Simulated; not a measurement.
# Ge8Dy4, PBE: a self-consistent calculation at fixed positions

Program: an electronic-structure code (development build), plane waves with its own PAW datasets. The cell is a known structure type with other elements put in, at an estimated volume. It was generated, and needn't be a real material.

## Input

Lengths are in Å, energies in eV and positions fractional. Keys for the starting density, mixing and convergence are left out.

```yaml
crystal:
  lattice:
    - [4.13863037, 4.13863037, 0.0]
    - [-4.13863037, 4.13863037, 0.0]
    - [2.06931568, 2.06931568, -6.8195608]
  atoms:
    - { symbol: Ge, position: [0.4167, 0.0, 0.1666] }
    - { symbol: Ge, position: [0.9167, 0.5, 0.1666] }
    - { symbol: Ge, position: [0.4167, 0.75, 0.6666] }
    - { symbol: Ge, position: [0.9167, 0.25, 0.6666] }
    - { symbol: Ge, position: [0.0833, 0.25, 0.3334] }
    - { symbol: Ge, position: [0.5833, 0.75, 0.3334] }
    - { symbol: Ge, position: [0.0833, 0.5, 0.8334] }
    - { symbol: Ge, position: [0.5833, 0.0, 0.8334] }
    - { symbol: Dy, position: [0.0, 0.0, 0.0], spin: 5.0 }
    - { symbol: Dy, position: [0.5, 0.5, 0.0], spin: -5.0 }
    - { symbol: Dy, position: [0.0, 0.75, 0.5], spin: 5.0 }
    - { symbol: Dy, position: [0.5, 0.25, 0.5], spin: -5.0 }
kpoints:
  mp_grid: { grid: [4, 3, 3], shift: [0.0, 0.5, 0.5] }
magnetization:
  spin_polarized: true
scf:
  occupations: { method: gaussian, width: 0.2163 }
hamiltonian:
  pseudopotentials: { kind: paw }
  xc: pbe
basis:
  ecutwfc: 420
```

## Result

- Free energy: -76785.7715 eV per cell, -6398.8143 eV per atom (its zero depends on the PAW datasets)
- Energy extrapolated to zero smearing: -76785.5619 eV per cell
- Valence electrons: 192
- k-points at the start of the run: 19 (the crystal's symmetry wasn't imposed)
- Spin: collinear
- Total spin moment of the cell: about 0.0 μB

Electrons near each atom are the smooth valence density's integral over a sphere (radii in Å: Ge 1.40, Dy 1.40). The spheres may overlap, only waves up to 11 Å⁻¹ are summed, and the values aren't ionic charges. The spin moments are the program's own, from other spheres that don't overlap.

| Atom | Electrons | Spin moment, μB |
|---|---|---|
| Ge 1 | 13.35 | 0.00 |
| Ge 2 | 13.35 | 0.00 |
| Ge 3 | 13.35 | 0.00 |
| Ge 4 | 13.35 | 0.00 |
| Ge 5 | 13.35 | 0.00 |
| Ge 6 | 13.35 | 0.00 |
| Ge 7 | 13.35 | 0.00 |
| Ge 8 | 13.35 | 0.00 |
| Dy 9 | 18.00 | 4.57 |
| Dy 10 | 18.00 | -4.57 |
| Dy 11 | 18.00 | 4.57 |
| Dy 12 | 18.00 | -4.57 |

Long-wave Fourier components of the smooth valence density, as the integral over the cell of the density times exp(-iG·r), in electrons:

| h k l | d, Å | Re | Im |
|---|---|---|---|
| 1 1 1 | 3.960 | -8.57 | 8.57 |
| 1 -1 1 | 3.960 | -8.57 | -8.57 |
| 1 1 0 | 3.960 | -8.57 | -8.57 |
| 1 -1 0 | 3.960 | -8.57 | 8.57 |
| 0 0 2 | 3.410 | 13.3 | 0.01 |
| 1 1 2 | 3.061 | 25.4 | 25.4 |
| 1 -1 2 | 3.061 | 25.4 | -25.4 |
| 1 1 -1 | 3.061 | 25.4 | -25.4 |
| 1 -1 -1 | 3.061 | 25.4 | 25.4 |
| 2 0 2 | 2.689 | 82.5 | 0.02 |
| 0 2 1 | 2.689 | 82.6 | 0.02 |
| 0 2 -1 | 2.689 | 82.6 | -0.02 |
| 2 0 0 | 2.689 | 82.5 | -0.01 |
| 1 1 3 | 2.278 | 47.9 | -47.9 |

This state isn't known to be the ground state. An open f shell has many self-consistent states, and a run often ends in a higher one.
